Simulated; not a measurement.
# Au4Re4Ba4Te2O2, a composed functional: a self-consistent calculation at fixed positions

Program: an electronic-structure code (development build), plane waves with its own PAW datasets. The cell is a stack of two films. It was generated, and needn't be a real material.

## Input

Lengths are in Å, energies in eV and positions fractional. Keys for the starting density, mixing and convergence are left out.

```yaml
crystal:
  lattice:
    - [4.982937, 0.168459, -0.007314]
    - [-0.168459, -4.940222, -0.116484]
    - [-0.023317, 0.37136, 16.012766]
  atoms:
    - { symbol: Au, position: [0.467521, 0.426289, 0.043374] }
    - { symbol: Au, position: [0.195132, 0.603871, 0.201015] }
    - { symbol: Au, position: [0.694247, 0.89136, 0.261765] }
    - { symbol: Au, position: [0.990993, 0.101278, 0.108721] }
    - { symbol: Re, position: [0.190865, 0.104789, 0.25986] }
    - { symbol: Re, position: [0.494879, 0.93555, 0.110733] }
    - { symbol: Re, position: [0.994008, 0.589782, 0.053967] }
    - { symbol: Re, position: [0.703358, 0.430132, 0.205239] }
    - { symbol: Ba, position: [0.273707, 0.798817, 0.880676] }
    - { symbol: Ba, position: [0.768731, 0.268936, 0.672203] }
    - { symbol: Ba, position: [0.263741, 0.293469, 0.465657] }
    - { symbol: Ba, position: [0.777024, 0.774145, 0.464501] }
    - { symbol: Te, position: [0.761536, 0.258988, 0.901679] }
    - { symbol: Te, position: [0.266299, 0.791066, 0.655335] }
    - { symbol: O, position: [0.277687, 0.766581, 0.4087] }
    - { symbol: O, position: [0.790897, 0.30126, 0.517867] }
kpoints:
  mp_grid: { grid: [4, 4, 2], shift: [0.0, 0.0, 0.0] }
magnetization:
  spin_polarized: false
scf:
  occupations: { method: cold, width: 0.0284 }
  lower_state_search: "off"
hamiltonian:
  pseudopotentials: { kind: paw }
  xc:
    exchange: { pbe: { weight: 1.0, kappa: 0.955, mu: 0.1786 } }
    correlation: { pbe: { weight: 1.0, beta: 0.046 } }
basis:
  ecutwfc: 420
```

## Result

- Free energy: -134432.9680 eV per cell, -8402.0605 eV per atom (its zero depends on the PAW datasets)
- Energy extrapolated to zero smearing: -134432.9669 eV per cell
- Valence electrons: 220
- k-points at the start of the run: 20
- Spin: not polarised

Electrons near each atom are the smooth valence density's integral over a sphere (radii in Å: Au 1.40, Re 1.40, Ba 1.40, Te 1.40, O 0.95). The spheres may overlap, only waves up to 11 Å⁻¹ are summed, and the values aren't ionic charges.

| Atom | Electrons |
|---|---|
| Au 1 | 18.14 |
| Au 2 | 18.30 |
| Au 3 | 18.17 |
| Au 4 | 18.28 |
| Re 5 | 13.48 |
| Re 6 | 13.64 |
| Re 7 | 13.66 |
| Re 8 | 13.66 |
| Ba 9 | 7.38 |
| Ba 10 | 7.40 |
| Ba 11 | 7.47 |
| Ba 12 | 7.46 |
| Te 13 | 14.16 |
| Te 14 | 14.20 |
| O 15 | 5.53 |
| O 16 | 5.64 |

Long-wave Fourier components of the smooth valence density, as its integral over the cell times exp(-iG·r), in electrons:

| h k l | d, Å | Re | Im |
|---|---|---|---|
| 0 0 1 | 15.999 | 41.8 | -65.9 |
| 0 0 2 | 8.000 | -6.57 | -48.8 |
| 0 0 3 | 5.333 | -15.4 | 6.62 |
| 1 0 0 | 4.974 | 1.47 | -2.17 |
| 0 1 0 | 4.928 | -0.43 | 1.70 |
| 0 1 -1 | 4.773 | -17.9 | -8.39 |
| 1 0 -1 | 4.757 | 1.03 | 8.14 |
| 1 0 1 | 4.743 | -1.87 | 2.71 |
| 0 1 1 | 4.648 | -5.07 | -17.2 |
| 0 1 -2 | 4.286 | -23.4 | -20.8 |
| 1 0 -2 | 4.234 | 9.15 | 9.25 |
| 1 0 2 | 4.214 | -12.0 | -0.42 |
| 0 1 2 | 4.110 | -14.5 | -10.3 |
| 0 0 4 | 4.000 | 2.32 | 14.5 |

This state isn't known to be the ground state.
